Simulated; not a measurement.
# CaGa6, PBE: a self-consistent calculation at fixed positions

Program: an electronic-structure code (development build), plane waves with its own PAW datasets. The cell is a known structure type with other elements put in, then strained and with its atoms displaced. It was generated, and needn't be a real material.

## Input

Lengths are in Å, energies in eV and positions fractional. Keys for the starting density, mixing and convergence are left out.

```yaml
crystal:
  lattice:
    - [5.140295, -0.040889, 0.001259]
    - [-0.040889, 5.157953, -0.037667]
    - [0.001259, -0.037667, 5.138764]
  atoms:
    - { symbol: Ca, position: [0.997551, 0.997174, 0.993862] }
    - { symbol: Ga, position: [0.499715, 0.496779, 0.196039] }
    - { symbol: Ga, position: [0.494663, 0.515247, 0.797274] }
    - { symbol: Ga, position: [0.196016, 0.502753, 0.512692] }
    - { symbol: Ga, position: [0.801496, 0.494061, 0.496377] }
    - { symbol: Ga, position: [0.505103, 0.202583, 0.507306] }
    - { symbol: Ga, position: [0.49581, 0.803566, 0.503608] }
kpoints:
  mp_grid: { grid: [4, 4, 4], shift: [0.0, 0.0, 0.5] }
magnetization:
  spin_polarized: false
scf:
  occupations: { method: fermi_dirac }
  lower_state_search: "off"
hamiltonian:
  pseudopotentials: { kind: paw }
  xc: pbe
basis:
  ecutwfc: 420
```

## Result

- Free energy: -24505.8493 eV per cell, -3500.8356 eV per atom (its zero depends on the PAW datasets)
- Energy extrapolated to zero smearing: -24505.8305 eV per cell
- Valence electrons: 88
- k-points at the start of the run: 32
- Spin: not polarised

Electrons near each atom are the smooth valence density's integral over a sphere (radii in Å: Ca 1.40, Ga 1.40). The spheres may overlap, only waves up to 11 Å⁻¹ are summed, and the values aren't ionic charges.

| Atom | Electrons |
|---|---|
| Ca 1 | 8.30 |
| Ga 2 | 13.21 |
| Ga 3 | 13.44 |
| Ga 4 | 13.34 |
| Ga 5 | 13.33 |
| Ga 6 | 13.31 |
| Ga 7 | 13.30 |

Long-wave Fourier components of the smooth valence density, as its integral over the cell times exp(-iG·r), in electrons:

| h k l | d, Å | Re | Im |
|---|---|---|---|
| 0 1 0 | 5.157 | -30.5 | 0.63 |
| 1 0 0 | 5.140 | -30.2 | -0.16 |
| 0 0 1 | 5.138 | -30.5 | 1.87 |
| 1 -1 0 | 3.670 | 12.5 | 1.00 |
| 0 1 -1 | 3.667 | 14.8 | 0.85 |
| 1 0 1 | 3.635 | 14.8 | -0.52 |
| 1 0 -1 | 3.633 | 12.3 | 0.23 |
| 0 1 1 | 3.614 | 12.8 | 0.44 |
| 1 1 0 | 3.612 | 14.5 | -0.17 |
| 1 -1 1 | 3.002 | 21.9 | 0.26 |
| 1 -1 -1 | 2.971 | 25.7 | 0.50 |
| 1 1 -1 | 2.969 | 22.1 | 0.12 |
| 1 1 1 | 2.941 | 21.2 | 0.08 |
| 0 2 0 | 2.579 | 24.5 | -0.22 |

This state isn't known to be the ground state.
